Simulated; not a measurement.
# Lu2Cd2Eu, a composed functional: a self-consistent calculation at fixed positions

Program: an electronic-structure code (development build), plane waves with its own PAW datasets. The cell is a known structure type with other elements put in, then strained and with its atoms displaced. It was generated, and needn't be a real material.

## Input

Lengths are in Å, energies in eV and positions fractional. Keys for the starting density, mixing and convergence are left out.

```yaml
crystal:
  lattice:
    - [4.675164, -0.133258, -0.128466]
    - [-2.452987, 4.205526, 0.015463]
    - [-0.215328, -0.094393, 8.04804]
  atoms:
    - { symbol: Lu, position: [0.372937, 0.636621, 0.230452] }
    - { symbol: Lu, position: [0.619151, 0.333537, 0.697362] }
    - { symbol: Cd, position: [0.318566, 0.650093, 0.588056] }
    - { symbol: Cd, position: [0.706522, 0.423038, 0.380086] }
    - { symbol: Eu, position: [0.984642, 0.954776, 0.025796] }
kpoints:
  mp_grid: { grid: [5, 4, 3], shift: [0.5, 0.0, 0.0] }
magnetization:
  spin_polarized: false
scf:
  occupations: { method: gaussian, width: 0.019 }
hamiltonian:
  pseudopotentials: { kind: paw }
  xc: { exchange: r2scan, correlation: pbe }
basis:
  ecutwfc: 500
```

## Result

- Free energy: -54785.7541 eV per cell, -10957.1508 eV per atom (its zero depends on the PAW datasets)
- Energy extrapolated to zero smearing: -54785.7530 eV per cell
- Valence electrons: 107
- k-points at the start of the run: 31
- Spin: not polarised

Electrons near each atom are the smooth valence density's integral over a sphere (radii in Å: Lu 1.40, Cd 1.40, Eu 1.40). The spheres may overlap, only waves up to 11 Å⁻¹ are summed, and the values aren't ionic charges.

| Atom | Electrons |
|---|---|
| Lu 1 | 22.96 |
| Lu 2 | 22.85 |
| Cd 3 | 18.93 |
| Cd 4 | 19.02 |
| Eu 5 | 14.71 |

Long-wave Fourier components of the smooth valence density, as its integral over the cell times exp(-iG·r), in electrons:

| h k l | d, Å | Re | Im |
|---|---|---|---|
| 0 0 1 | 8.037 | -19.3 | -6.58 |
| 1 -1 0 | 4.166 | -5.36 | -3.53 |
| 0 1 0 | 4.133 | -35.1 | 6.76 |
| 0 0 2 | 4.019 | -15.3 | -19.0 |
| 1 0 0 | 3.966 | -27.2 | 1.34 |
| 1 -1 -1 | 3.755 | 1.90 | 11.9 |
| 0 1 -1 | 3.715 | 10.6 | -1.24 |
| 1 -1 1 | 3.645 | 39.1 | -0.07 |
| 1 0 -1 | 3.643 | 30.2 | -1.42 |
| 0 1 1 | 3.637 | 48.1 | 10.9 |
| 1 0 1 | 3.476 | 13.4 | -5.92 |
| 1 -1 -2 | 2.946 | -6.53 | -3.48 |
| 0 1 -2 | 2.919 | 11.0 | 5.57 |
| 1 0 -2 | 2.910 | 45.8 | -9.84 |

This state isn't known to be the ground state.
